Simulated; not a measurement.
# Co4YbB2Cl2O2H4, r2SCAN: a self-consistent calculation at fixed positions

Program: an electronic-structure code (development build), plane waves with its own PAW datasets. The cell is a stack of two films. It was generated, and needn't be a real material.

## Input

Lengths are in Å, energies in eV and positions fractional. Keys for the starting density, mixing and convergence are left out.

```yaml
crystal:
  lattice:
    - [3.288923, -0.007435, 0.003475]
    - [0.226173, 5.252071, 0.008065]
    - [0.011511, 0.016175, 10.918343]
  atoms:
    - { symbol: Co, position: [0.640002, 0.953604, 0.286424] }
    - { symbol: Co, position: [0.624561, 0.203288, 0.112796] }
    - { symbol: Co, position: [0.640799, 0.700701, 0.112721] }
    - { symbol: Yb, position: [0.131357, 0.456476, 0.289371] }
    - { symbol: B, position: [0.139445, 0.950039, 0.168515] }
    - { symbol: B, position: [0.137074, 0.439252, 0.05735] }
    - { symbol: Co, position: [0.378969, 0.158633, 0.441567] }
    - { symbol: Cl, position: [0.859744, 0.36169, 0.568508] }
    - { symbol: Cl, position: [0.068236, 0.792531, 0.877283] }
    - { symbol: O, position: [0.50241, 0.266731, 0.874416] }
    - { symbol: O, position: [0.425198, 0.879994, 0.579344] }
    - { symbol: H, position: [0.371556, 0.420548, 0.886773] }
    - { symbol: H, position: [0.616707, 0.265603, 0.782565] }
    - { symbol: H, position: [0.551163, 0.716234, 0.564183] }
    - { symbol: H, position: [0.315627, 0.86955, 0.669656] }
kpoints:
  mp_grid: { grid: [6, 4, 2], shift: [0.5, 0.5, 0.0] }
magnetization:
  spin_polarized: false
scf:
  occupations: { method: fermi_dirac, width: 0.0333 }
  lower_state_search: standard
hamiltonian:
  pseudopotentials: { kind: paw }
  xc: r2scan
basis:
  ecutwfc: 500
```

## Result

- Free energy: -38009.3706 eV per cell, -2533.9580 eV per atom (its zero depends on the PAW datasets)
- Energy extrapolated to zero smearing: -38009.3430 eV per cell
- Valence electrons: 128
- k-points at the start of the run: 24
- Spin: not polarised

Electrons near each atom are the smooth valence density's integral over a sphere (radii in Å: Co 1.39, Yb 1.40, B 1.15, Cl 1.28, O 0.95, H 0.66). The spheres may overlap, only waves up to 11 Å⁻¹ are summed, and the values aren't ionic charges.

| Atom | Electrons |
|---|---|
| Co 1 | 17.09 |
| Co 2 | 16.95 |
| Co 3 | 16.87 |
| Yb 4 | 22.24 |
| B 5 | 2.79 |
| B 6 | 2.52 |
| Co 7 | 16.73 |
| Cl 8 | 6.24 |
| Cl 9 | 6.13 |
| O 10 | 5.96 |
| O 11 | 5.97 |
| H 12 | 1.24 |
| H 13 | 0.81 |
| H 14 | 1.09 |
| H 15 | 0.84 |

Long-wave Fourier components of the smooth valence density, as its integral over the cell times exp(-iG·r), in electrons:

| h k l | d, Å | Re | Im |
|---|---|---|---|
| 0 0 1 | 10.918 | 1.68 | -52.3 |
| 0 0 2 | 5.459 | -9.42 | -4.61 |
| 0 1 0 | 5.253 | 3.78 | -14.6 |
| 0 1 1 | 4.739 | -12.5 | 12.5 |
| 0 1 -1 | 4.728 | -2.28 | 8.64 |
| 0 1 2 | 3.791 | 17.8 | -6.65 |
| 0 1 -2 | 3.779 | -3.77 | -9.55 |
| 0 0 3 | 3.639 | -9.40 | 3.85 |
| 1 0 0 | 3.286 | -26.3 | 4.56 |
| 1 0 1 | 3.148 | 3.32 | 27.6 |
| 1 0 -1 | 3.145 | -9.87 | 12.4 |
| 0 1 3 | 2.996 | -17.0 | -0.58 |
| 0 1 -3 | 2.987 | 3.36 | 11.4 |
| 1 1 0 | 2.838 | -34.2 | 17.9 |

This state isn't known to be the ground state.
